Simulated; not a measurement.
# Pb2I2V2, PBEsol: a self-consistent calculation at fixed positions

Program: an electronic-structure code (development build), plane waves with its own PAW datasets. The cell is a known structure type with other elements put in, at an estimated volume. It was generated, and needn't be a real material.

## Input

Lengths are in Å, energies in eV and positions fractional. Keys for the starting density, mixing and convergence are left out.

```yaml
crystal:
  lattice:
    - [4.346123, 0.0, 0.0]
    - [0.0, 4.346123, 0.0]
    - [0.0, 0.0, 9.02579]
  atoms:
    - { symbol: Pb, position: [0.25, 0.25, 0.16392] }
    - { symbol: Pb, position: [0.75, 0.75, 0.83608] }
    - { symbol: I, position: [0.25, 0.25, 0.66297] }
    - { symbol: I, position: [0.75, 0.75, 0.33703] }
    - { symbol: V, position: [0.75, 0.25, 0.0] }
    - { symbol: V, position: [0.25, 0.75, 0.0] }
kpoints:
  mp_grid: { grid: [4, 4, 2], shift: [0.5, 0.5, 0.0] }
magnetization:
  spin_polarized: false
scf:
  occupations: { method: gaussian, width: 0.0104 }
  lower_state_search: "off"
hamiltonian:
  pseudopotentials: { kind: paw }
  xc: pbesol
basis:
  ecutwfc: 420
```

## Result

- Free energy: -44139.3214 eV per cell, -7356.5536 eV per atom (its zero depends on the PAW datasets)
- Energy extrapolated to zero smearing: -44139.3209 eV per cell
- Valence electrons: 88
- k-points at the start of the run: 6
- Spin: not polarised

Electrons near each atom are the smooth valence density's integral over a sphere (radii in Å: Pb 1.40, I 1.40, V 1.40). The spheres may overlap, only waves up to 11 Å⁻¹ are summed, and the values aren't ionic charges.

| Atom | Electrons |
|---|---|
| Pb 1 | 12.29 |
| Pb 2 | 12.29 |
| I 3 | 15.00 |
| I 4 | 15.00 |
| V 5 | 12.15 |
| V 6 | 12.15 |

Long-wave Fourier components of the smooth valence density, as its integral over the cell times exp(-iG·r), in electrons:

| h k l | d, Å | Re | Im |
|---|---|---|---|
| 0 0 1 | 9.026 | 21.2 | 0.00 |
| 0 0 2 | 4.513 | -0.80 | 0.00 |
| 0 1 1 | 3.916 | 4.84 | 0.00 |
| 0 1 -1 | 3.916 | -4.84 | 0.00 |
| 1 0 1 | 3.916 | 4.84 | 0.00 |
| 1 0 -1 | 3.916 | -4.84 | 0.00 |
| 0 1 2 | 3.131 | -32.4 | 0.00 |
| 0 1 -2 | 3.131 | 32.4 | 0.00 |
| 1 0 2 | 3.131 | -32.4 | 0.00 |
| 1 0 -2 | 3.131 | 32.4 | 0.00 |
| 1 1 0 | 3.073 | -19.0 | 0.00 |
| 1 -1 0 | 3.073 | 19.0 | 0.00 |
| 0 0 3 | 3.009 | 22.0 | 0.00 |
| 1 1 1 | 2.909 | 18.9 | 0.00 |

This state isn't known to be the ground state.
